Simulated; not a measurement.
# BaCo2Ni2O8, PBE +U: a self-consistent calculation at fixed positions

Program: an electronic-structure code (development build), plane waves with its own PAW datasets. The cell is a known structure type with other elements put in, at an estimated volume. It was generated, and needn't be a real material.

## Input

Lengths are in Å, energies in eV and positions fractional. Keys for the starting density, mixing and convergence are left out.

```yaml
crystal:
  lattice:
    - [2.4591349, 4.25934423, 0.0]
    - [-2.4591349, 4.25934423, 0.0]
    - [0.0, -2.83956249, 7.26715774]
  atoms:
    - { symbol: Ba, position: [0.0, 0.0, 0.0], spin: 0.0 }
    - { symbol: Co, position: [0.42458, 0.42458, 0.27374], spin: 3.0 }
    - { symbol: Co, position: [0.57542, 0.57542, 0.72626], spin: 3.0 }
    - { symbol: Ni, position: [0.16972, 0.16972, 0.50916], spin: 2.0 }
    - { symbol: Ni, position: [0.83028, 0.83028, 0.49084], spin: 2.0 }
    - { symbol: O, position: [0.3507, 0.3507, 0.0521], spin: 0.0 }
    - { symbol: O, position: [0.6493, 0.6493, 0.9479], spin: 0.0 }
    - { symbol: O, position: [0.8775, 0.5655, 0.6585], spin: 0.0 }
    - { symbol: O, position: [0.2155, 0.8775, 0.6585], spin: 0.0 }
    - { symbol: O, position: [0.5655, 0.2155, 0.6585], spin: 0.0 }
    - { symbol: O, position: [0.1225, 0.4345, 0.3415], spin: 0.0 }
    - { symbol: O, position: [0.7845, 0.1225, 0.3415], spin: 0.0 }
    - { symbol: O, position: [0.4345, 0.7845, 0.3415], spin: 0.0 }
kpoints:
  mp_grid: { grid: [4, 4, 3], shift: [0.0, 0.0, 0.0] }
magnetization:
  spin_polarized: true
scf:
  occupations: { method: cold, width: 0.073 }
hamiltonian:
  pseudopotentials: { kind: paw }
  xc: pbe
  hubbard:
    projectors: all-electron-ortho-atomic
    sites:
      - { species: Co, l: d, u_eff: 1.78 }
      - { species: Ni, l: d, u_eff: 4.45 }
total_charge: -1
basis:
  ecutwfc: 420
```

## Result

- Free energy: -32399.0248 eV per cell, -2492.2327 eV per atom (its zero depends on the PAW datasets)
- Energy extrapolated to zero smearing: -32399.0270 eV per cell
- Valence electrons: 129
- k-points at the start of the run: 26
- Spin: collinear
- Total spin moment of the cell: about 5.0 μB

Electrons near each atom are the smooth valence density's integral over a sphere (radii in Å: Ba 1.40, Co 1.39, Ni 1.38, O 0.95). The spheres may overlap, only waves up to 11 Å⁻¹ are summed, and the values aren't ionic charges. The spin moments are the program's own, from other spheres that don't overlap.

| Atom | Electrons | Spin moment, μB |
|---|---|---|
| Ba 1 | 7.38 | 0.01 |
| Co 2 | 19.53 | 0.57 |
| Co 3 | 19.53 | 0.57 |
| Ni 4 | 18.03 | 1.48 |
| Ni 5 | 18.03 | 1.48 |
| O 6 | 5.73 | 0.11 |
| O 7 | 5.73 | 0.11 |
| O 8 | 5.75 | 0.04 |
| O 9 | 5.76 | 0.04 |
| O 10 | 5.75 | 0.04 |
| O 11 | 5.75 | 0.04 |
| O 12 | 5.76 | 0.04 |
| O 13 | 5.75 | 0.04 |

Long-wave Fourier components of the smooth valence density, as its integral over the cell times exp(-iG·r), in electrons:

| h k l | d, Å | Re | Im |
|---|---|---|---|
| 0 0 1 | 7.267 | -38.3 | 0.00 |
| 1 0 0 | 4.180 | -10.9 | 0.00 |
| 1 1 -1 | 4.180 | -10.9 | 0.00 |
| 0 1 0 | 4.180 | -10.9 | 0.00 |
| 0 1 -1 | 3.967 | 3.21 | 0.00 |
| 1 0 -1 | 3.967 | 3.21 | 0.00 |
| 1 1 0 | 3.967 | 3.21 | 0.00 |
| 0 0 2 | 3.634 | 3.49 | 0.00 |
| 1 0 1 | 3.356 | -25.2 | 0.00 |
| 1 1 -2 | 3.356 | -25.2 | 0.00 |
| 0 1 1 | 3.356 | -25.2 | 0.00 |
| 0 1 -2 | 3.047 | 36.3 | 0.00 |
| 1 0 -2 | 3.047 | 36.3 | 0.00 |
| 1 1 1 | 3.047 | 36.3 | 0.00 |

This state isn't known to be the ground state.
